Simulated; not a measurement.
# Nb4Pt4Si4, r2SCAN: a self-consistent calculation at fixed positions

Program: an electronic-structure code (development build), plane waves with its own PAW datasets. The cell is disordered. It was generated, and needn't be a real material.

## Input

Lengths are in Å, energies in eV and positions fractional. Keys for the starting density, mixing and convergence are left out.

```yaml
crystal:
  lattice:
    - [5.927528, -0.772629, 0.325709]
    - [-1.010532, 5.995863, 0.563429]
    - [1.560995, 0.9804, 6.143378]
  atoms:
    - { symbol: Nb, position: [0.70235, 0.951634, 0.14165] }
    - { symbol: Nb, position: [0.85717, 0.545725, 0.460399] }
    - { symbol: Nb, position: [0.173249, 0.012165, 0.415882] }
    - { symbol: Nb, position: [0.683691, 0.027683, 0.633627] }
    - { symbol: Pt, position: [0.185045, 0.904753, 0.988396] }
    - { symbol: Pt, position: [0.286851, 0.663192, 0.688299] }
    - { symbol: Pt, position: [0.369899, 0.282259, 0.649803] }
    - { symbol: Pt, position: [0.164177, 0.31166, 0.047502] }
    - { symbol: Si, position: [0.572942, 0.288122, 0.937021] }
    - { symbol: Si, position: [0.322927, 0.555553, 0.276386] }
    - { symbol: Si, position: [0.894687, 0.532312, 0.000853] }
    - { symbol: Si, position: [0.962485, 0.300704, 0.773587] }
kpoints:
  mp_grid: { grid: [4, 3, 3], shift: [0.5, 0.0, 0.0] }
magnetization:
  spin_polarized: false
scf:
  occupations: { method: fermi_dirac }
  lower_state_search: "off"
hamiltonian:
  pseudopotentials: { kind: paw }
  xc: r2scan
basis:
  ecutwfc: 500
```

## Result

- Free energy: -70956.6491 eV per cell, -5913.0541 eV per atom (its zero depends on the PAW datasets)
- Energy extrapolated to zero smearing: -70956.5070 eV per cell
- Valence electrons: 140
- k-points at the start of the run: 18
- Spin: not polarised

Electrons near each atom are the smooth valence density's integral over a sphere (radii in Å: Nb 1.40, Pt 1.40, Si 1.40). The spheres may overlap, only waves up to 11 Å⁻¹ are summed, and the values aren't ionic charges.

| Atom | Electrons |
|---|---|
| Nb 1 | 11.22 |
| Nb 2 | 11.30 |
| Nb 3 | 11.19 |
| Nb 4 | 11.30 |
| Pt 5 | 17.25 |
| Pt 6 | 17.42 |
| Pt 7 | 17.54 |
| Pt 8 | 17.60 |
| Si 9 | 4.02 |
| Si 10 | 3.35 |
| Si 11 | 3.94 |
| Si 12 | 4.56 |

Long-wave Fourier components of the smooth valence density, as its integral over the cell times exp(-iG·r), in electrons:

| h k l | d, Å | Re | Im |
|---|---|---|---|
| 0 0 1 | 5.886 | 0.80 | 16.4 |
| 0 1 0 | 5.583 | 9.80 | -7.79 |
| 1 0 0 | 5.372 | 5.10 | -33.5 |
| 1 0 1 | 4.921 | 25.7 | -25.9 |
| 0 1 1 | 4.839 | 12.2 | -10.6 |
| 1 -1 0 | 4.839 | 0.90 | 0.76 |
| 1 -1 1 | 3.846 | 0.42 | 0.67 |
| 1 -1 -1 | 3.638 | 4.85 | 17.1 |
| 1 1 1 | 3.554 | -15.2 | 4.60 |
| 0 1 -1 | 3.554 | 6.10 | 5.74 |
| 1 0 -1 | 3.415 | -2.54 | 3.09 |
| 1 1 0 | 3.319 | -5.68 | 7.47 |
| 1 0 2 | 3.076 | 15.1 | 9.32 |
| 0 1 2 | 3.001 | -3.17 | -5.40 |

This state isn't known to be the ground state.
